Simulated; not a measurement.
# Te4Bi2Pb, PBE: a self-consistent calculation at fixed positions

Program: an electronic-structure code (development build), plane waves with its own PAW datasets. The cell is a known structure type with other elements put in, at an estimated volume. It was generated, and needn't be a real material.

## Input

Lengths are in Å, energies in eV and positions fractional. Keys for the starting density, mixing and convergence are left out.

```yaml
crystal:
  lattice:
    - [4.423923, 0.0, 0.0]
    - [-2.211962, 3.831231, 0.0]
    - [-2.211962, 1.277077, 13.506062]
  atoms:
    - { symbol: Te, position: [0.289, 0.711, 0.867] }
    - { symbol: Te, position: [0.711, 0.289, 0.133] }
    - { symbol: Bi, position: [0.425, 0.575, 0.275] }
    - { symbol: Bi, position: [0.575, 0.425, 0.725] }
    - { symbol: Pb, position: [0.0, 0.0, 0.0] }
    - { symbol: Te, position: [0.136, 0.864, 0.408] }
    - { symbol: Te, position: [0.864, 0.136, 0.592] }
kpoints:
  mp_grid: { grid: [5, 5, 2], shift: [0.0, 0.0, 0.0] }
magnetization:
  spin_polarized: false
scf:
  occupations: { method: fermi_dirac }
  lower_state_search: "off"
hamiltonian:
  pseudopotentials: { kind: paw }
  xc: pbe
basis:
  ecutwfc: 420
```

## Result

- Free energy: -64620.9987 eV per cell, -9231.5712 eV per atom (its zero depends on the PAW datasets)
- Energy extrapolated to zero smearing: -64620.9943 eV per cell
- Valence electrons: 108
- k-points at the start of the run: 18
- Spin: not polarised

Electrons near each atom are the smooth valence density's integral over a sphere (radii in Å: Te 1.40, Bi 1.40, Pb 1.40). The spheres may overlap, only waves up to 11 Å⁻¹ are summed, and the values aren't ionic charges.

| Atom | Electrons |
|---|---|
| Te 1 | 14.15 |
| Te 2 | 14.15 |
| Bi 3 | 12.68 |
| Bi 4 | 12.68 |
| Pb 5 | 11.96 |
| Te 6 | 14.02 |
| Te 7 | 14.02 |

Long-wave Fourier components of the smooth valence density, as its integral over the cell times exp(-iG·r), in electrons:

| h k l | d, Å | Re | Im |
|---|---|---|---|
| 0 0 1 | 13.506 | 3.76 | 0.00 |
| 0 0 2 | 6.753 | -3.86 | 0.00 |
| 0 0 3 | 4.502 | 4.23 | 0.00 |
| 1 -1 -1 | 3.814 | 1.12 | 0.00 |
| 0 1 0 | 3.814 | 1.12 | 0.00 |
| 1 0 0 | 3.814 | 1.12 | 0.00 |
| 0 1 1 | 3.764 | -2.33 | 0.00 |
| 1 -1 0 | 3.764 | -2.33 | 0.00 |
| 1 0 -1 | 3.764 | -2.33 | 0.00 |
| 0 1 -1 | 3.583 | -5.67 | 0.00 |
| 1 0 1 | 3.583 | -5.67 | 0.00 |
| 1 -1 -2 | 3.583 | -5.67 | 0.00 |
| 0 1 2 | 3.464 | -7.58 | 0.00 |
| 1 -1 1 | 3.464 | -7.58 | 0.00 |

This state isn't known to be the ground state.
